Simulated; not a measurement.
# O2HgCd, PBE: a self-consistent calculation at fixed positions

Program: an electronic-structure code (development build), plane waves with its own PAW datasets. The cell is a crystal's, with a point defect. It was generated, and needn't be a real material.

## Input

Lengths are in Å, energies in eV and positions fractional. Keys for the starting density, mixing and convergence are left out.

```yaml
crystal:
  lattice:
    - [2.965069, 1.732801, 0.076347]
    - [3.015905, -1.820172, -0.054748]
    - [0.108868, -0.224998, -5.930394]
  atoms:
    - { symbol: O, position: [0.989996, 0.998587, 5.8e-05] }
    - { symbol: Hg, position: [0.497829, 0.45985, 0.474676] }
    - { symbol: O, position: [0.263805, 0.391307, 0.236806] }
    - { symbol: Cd, position: [0.750778, 0.642191, 0.767761] }
kpoints:
  mp_grid: { grid: [6, 6, 3], shift: [0.0, 0.5, 0.5] }
magnetization:
  spin_polarized: false
scf:
  occupations: { method: fermi_dirac }
  lower_state_search: "off"
hamiltonian:
  pseudopotentials: { kind: paw }
  xc: pbe
basis:
  ecutwfc: 420
```

## Result

- Free energy: -23192.9507 eV per cell, -5798.2377 eV per atom (its zero depends on the PAW datasets)
- Energy extrapolated to zero smearing: -23192.9068 eV per cell
- Valence electrons: 52
- k-points at the start of the run: 54
- Spin: not polarised

Electrons near each atom are the smooth valence density's integral over a sphere (radii in Å: O 0.95, Hg 1.40, Cd 1.40). The spheres may overlap, only waves up to 11 Å⁻¹ are summed, and the values aren't ionic charges.

| Atom | Electrons |
|---|---|
| O 1 | 5.33 |
| Hg 2 | 19.63 |
| O 3 | 5.69 |
| Cd 4 | 19.08 |

Long-wave Fourier components of the smooth valence density, as its integral over the cell times exp(-iG·r), in electrons:

| h k l | d, Å | Re | Im |
|---|---|---|---|
| 0 0 1 | 5.918 | -9.10 | 9.27 |
| 0 1 0 | 3.087 | -19.9 | 4.66 |
| 1 0 0 | 3.013 | -8.43 | 9.23 |
| 1 1 0 | 2.989 | 3.41 | -1.21 |
| 0 0 2 | 2.959 | -1.22 | 5.79 |
| 0 1 1 | 2.821 | 1.31 | 0.76 |
| 1 0 -1 | 2.748 | 32.0 | -0.76 |
| 1 1 1 | 2.683 | 3.53 | -12.1 |
| 0 1 -1 | 2.660 | 26.2 | 6.48 |
| 1 1 -1 | 2.654 | -19.2 | 5.75 |
| 1 0 1 | 2.625 | -1.29 | 3.43 |
| 0 1 2 | 2.217 | 2.51 | -11.6 |
| 1 0 -2 | 2.174 | -2.27 | -4.11 |
| 1 1 2 | 2.117 | 21.3 | 6.92 |

This state isn't known to be the ground state.
